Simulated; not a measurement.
# O6NbLaBaK, PBE: a self-consistent calculation at fixed positions

Program: an electronic-structure code (development build), plane waves with its own PAW datasets. The cell is a crystal's, with a point defect. It was generated, and needn't be a real material.

## Input

Lengths are in Å, energies in eV and positions fractional. Keys for the starting density, mixing and convergence are left out.

```yaml
crystal:
  lattice:
    - [3.123075, 2.976861, 4.345993]
    - [3.110412, -3.088547, 4.43403]
    - [3.109498, 3.10132, -4.386555]
  atoms:
    - { symbol: O, position: [0.265226, 0.585725, 0.31419] }
    - { symbol: O, position: [0.708829, 0.423182, 0.703664] }
    - { symbol: Nb, position: [0.495212, 0.501515, 0.996224] }
    - { symbol: La, position: [0.00057, 0.478435, 0.492664] }
    - { symbol: Ba, position: [0.743995, 0.011992, 0.237654] }
    - { symbol: K, position: [0.235354, 0.028621, 0.758745] }
    - { symbol: O, position: [0.253036, 0.978856, 0.198319] }
    - { symbol: O, position: [0.227439, 0.544442, 0.826194] }
    - { symbol: O, position: [0.726684, 0.027298, 0.801165] }
    - { symbol: O, position: [0.757031, 0.470193, 0.188683] }
kpoints:
  mp_grid: { grid: [4, 4, 4], shift: [0.5, 0.0, 0.5] }
magnetization:
  spin_polarized: false
scf:
  occupations: { method: fermi_dirac }
  lower_state_search: "off"
hamiltonian:
  pseudopotentials: { kind: paw }
  xc: pbe
basis:
  ecutwfc: 420
```

## Result

- Free energy: -21704.8993 eV per cell, -2170.4899 eV per atom (its zero depends on the PAW datasets)
- Energy extrapolated to zero smearing: -21704.7784 eV per cell
- Valence electrons: 79
- k-points at the start of the run: 32
- Spin: not polarised

Electrons near each atom are the smooth valence density's integral over a sphere (radii in Å: O 0.95, Nb 1.40, La 1.40, Ba 1.40, K 1.40). The spheres may overlap, only waves up to 11 Å⁻¹ are summed, and the values aren't ionic charges.

| Atom | Electrons |
|---|---|
| O 1 | 5.59 |
| O 2 | 5.69 |
| Nb 3 | 11.95 |
| La 4 | 8.38 |
| Ba 5 | 7.36 |
| K 6 | 7.86 |
| O 7 | 5.68 |
| O 8 | 5.69 |
| O 9 | 5.61 |
| O 10 | 5.65 |

Long-wave Fourier components of the smooth valence density, as its integral over the cell times exp(-iG·r), in electrons:

| h k l | d, Å | Re | Im |
|---|---|---|---|
| 1 1 0 | 5.088 | 11.6 | -0.86 |
| 0 1 -1 | 5.049 | -4.42 | 0.27 |
| 0 0 1 | 5.043 | 7.73 | 0.47 |
| 1 0 0 | 4.914 | -3.82 | -1.09 |
| 1 1 -1 | 4.365 | 13.8 | 1.24 |
| 1 0 1 | 4.351 | -12.8 | -0.76 |
| 0 1 0 | 4.332 | -12.4 | -1.85 |
| 1 2 -1 | 3.117 | -13.8 | 1.63 |
| 1 1 1 | 3.110 | 8.22 | 0.46 |
| 0 1 -2 | 3.104 | -11.5 | 2.71 |
| 2 1 0 | 3.060 | -13.7 | -0.61 |
| 1 0 -1 | 3.034 | -9.98 | 0.55 |
| 1 -1 1 | 3.032 | 10.2 | 1.07 |
| 1 2 -2 | 2.653 | 0.99 | 3.04 |

This state isn't known to be the ground state.
